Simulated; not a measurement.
# Zn6Ge3La2, PBE: a self-consistent calculation at fixed positions

Program: an electronic-structure code (development build), plane waves with its own PAW datasets. The cell is strained, with displaced atoms. It was generated, and needn't be a real material.

## Input

Lengths are in Å, energies in eV and positions fractional. Keys for the starting density, mixing and convergence are left out.

```yaml
crystal:
  lattice:
    - [7.700479, 0.06868, -0.03165]
    - [-3.790761, 6.560221, -0.13685]
    - [-0.017037, -0.094898, 4.17722]
  atoms:
    - { symbol: Zn, position: [0.165582, 0.998239, 0.990516] }
    - { symbol: Zn, position: [0.815528, 0.819468, 0.021445] }
    - { symbol: Zn, position: [0.000362, 0.192249, 0.009719] }
    - { symbol: Ge, position: [0.395299, 0.00665, 0.509739] }
    - { symbol: Ge, position: [0.616934, 0.615142, 0.503966] }
    - { symbol: Ge, position: [0.00972, 0.384907, 0.508768] }
    - { symbol: La, position: [0.330403, 0.659507, 0.994074] }
    - { symbol: La, position: [0.658782, 0.32941, 0.983378] }
    - { symbol: Zn, position: [0.706861, 0.001916, 0.50236] }
    - { symbol: Zn, position: [0.305274, 0.282129, 0.480157] }
    - { symbol: Zn, position: [0.996246, 0.700998, 0.51839] }
kpoints:
  mp_grid: { grid: [3, 3, 4], shift: [0.5, 0.5, 0.0] }
magnetization:
  spin_polarized: false
scf:
  occupations: { method: fermi_dirac }
  lower_state_search: "off"
hamiltonian:
  pseudopotentials: { kind: paw }
  xc: pbe
basis:
  ecutwfc: 420
```

## Result

- Free energy: -45303.8384 eV per cell, -4118.5308 eV per atom (its zero depends on the PAW datasets)
- Energy extrapolated to zero smearing: -45303.8118 eV per cell
- Valence electrons: 136
- k-points at the start of the run: 19
- Spin: not polarised

Electrons near each atom are the smooth valence density's integral over a sphere (radii in Å: Zn 1.40, Ge 1.40, La 1.40). The spheres may overlap, only waves up to 11 Å⁻¹ are summed, and the values aren't ionic charges.

| Atom | Electrons |
|---|---|
| Zn 1 | 11.42 |
| Zn 2 | 11.43 |
| Zn 3 | 11.48 |
| Ge 4 | 13.10 |
| Ge 5 | 13.14 |
| Ge 6 | 13.16 |
| La 7 | 8.23 |
| La 8 | 8.25 |
| Zn 9 | 11.28 |
| Zn 10 | 11.32 |
| Zn 11 | 11.24 |

Long-wave Fourier components of the smooth valence density, as its integral over the cell times exp(-iG·r), in electrons:

| h k l | d, Å | Re | Im |
|---|---|---|---|
| 1 0 0 | 6.699 | 9.50 | 0.75 |
| 1 -1 0 | 6.597 | 10.8 | 0.06 |
| 0 1 0 | 6.589 | 9.80 | -1.46 |
| 0 0 1 | 4.174 | -21.5 | 1.23 |
| 2 -1 0 | 3.850 | -14.3 | 13.7 |
| 1 1 0 | 3.845 | -16.7 | -10.0 |
| 1 -2 0 | 3.787 | -13.8 | -12.5 |
| 0 1 -1 | 3.601 | 12.9 | 0.88 |
| 1 0 -1 | 3.591 | 14.1 | -0.39 |
| 1 -1 1 | 3.554 | 15.3 | -2.06 |
| 1 -1 -1 | 3.501 | 11.1 | 5.17 |
| 1 0 1 | 3.496 | 14.7 | -0.14 |
| 0 1 1 | 3.455 | 10.9 | -0.08 |
| 2 0 0 | 3.350 | 2.35 | -1.61 |

This state isn't known to be the ground state.
